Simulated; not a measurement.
# NiCl5, a composed functional: a self-consistent calculation at fixed positions

Program: an electronic-structure code (development build), plane waves with its own PAW datasets. The system is an isolated atom, molecule or cluster in a periodic box.

## Input

Lengths are in Å, energies in eV and positions fractional. Keys for the starting density, mixing and convergence are left out.

```yaml
crystal:
  lattice:
    - [13.129695, 0.0, 0.0]
    - [0.0, 12.272945, 0.0]
    - [0.0, 0.0, 12.245103]
  atoms:
    - { symbol: Ni, position: [0.514263062, 0.515602583, 0.497309066] }
    - { symbol: Cl, position: [0.482882405, 0.370989784, 0.393624696] }
    - { symbol: Cl, position: [0.653218344, 0.465938236, 0.529783062] }
    - { symbol: Cl, position: [0.346781656, 0.542447248, 0.481807437] }
    - { symbol: Cl, position: [0.515400068, 0.629010216, 0.628166696] }
    - { symbol: Cl, position: [0.535101546, 0.619961737, 0.371833304] }
kpoints:
  mp_grid: { grid: [1, 1, 1], shift: [0.0, 0.0, 0.0] }
magnetization:
  spin_polarized: false
scf:
  occupations: { method: gaussian, width: 0.0411 }
  lower_state_search: "off"
hamiltonian:
  pseudopotentials: { kind: paw }
  xc: { exchange: { pbe: 0.89, b88: 0.11 }, correlation: pbe }
basis:
  ecutwfc: 420
```

## Result

- Free energy: -11240.1704 eV per cell, -1873.3617 eV per atom (its zero depends on the PAW datasets)
- Energy extrapolated to zero smearing: -11240.1579 eV per cell
- Valence electrons: 53
- k-points at the start of the run: 1
- Spin: not polarised

Electrons near each atom are the smooth valence density's integral over a sphere (radii in Å: Ni 1.38, Cl 1.28). The spheres may overlap, only waves up to 11 Å⁻¹ are summed, and the values aren't ionic charges.

| Atom | Electrons |
|---|---|
| Ni 1 | 18.55 |
| Cl 2 | 6.05 |
| Cl 3 | 6.26 |
| Cl 4 | 6.04 |
| Cl 5 | 6.12 |
| Cl 6 | 6.21 |

Long-wave Fourier components of the smooth valence density, as its integral over the cell times exp(-iG·r), in electrons:

| h k l | d, Å | Re | Im |
|---|---|---|---|
| 1 0 0 | 13.130 | -45.2 | 2.97 |
| 0 1 0 | 12.273 | -44.6 | 6.68 |
| 0 0 1 | 12.245 | -45.4 | -4.01 |
| 1 1 0 | 8.966 | 38.1 | -8.77 |
| 1 -1 0 | 8.966 | 37.2 | 3.62 |
| 1 0 1 | 8.955 | 36.9 | 1.59 |
| 1 0 -1 | 8.955 | 39.7 | -6.28 |
| 0 1 1 | 8.668 | 36.6 | -1.88 |
| 0 1 -1 | 8.668 | 41.7 | -7.49 |
| 1 1 1 | 7.234 | -29.7 | 4.31 |
| 1 1 -1 | 7.234 | -37.7 | 8.57 |
| 1 -1 1 | 7.234 | -33.3 | -5.70 |
| 1 -1 -1 | 7.234 | -30.5 | 1.28 |
| 2 0 0 | 6.565 | 29.4 | -5.41 |

This state isn't known to be the ground state.
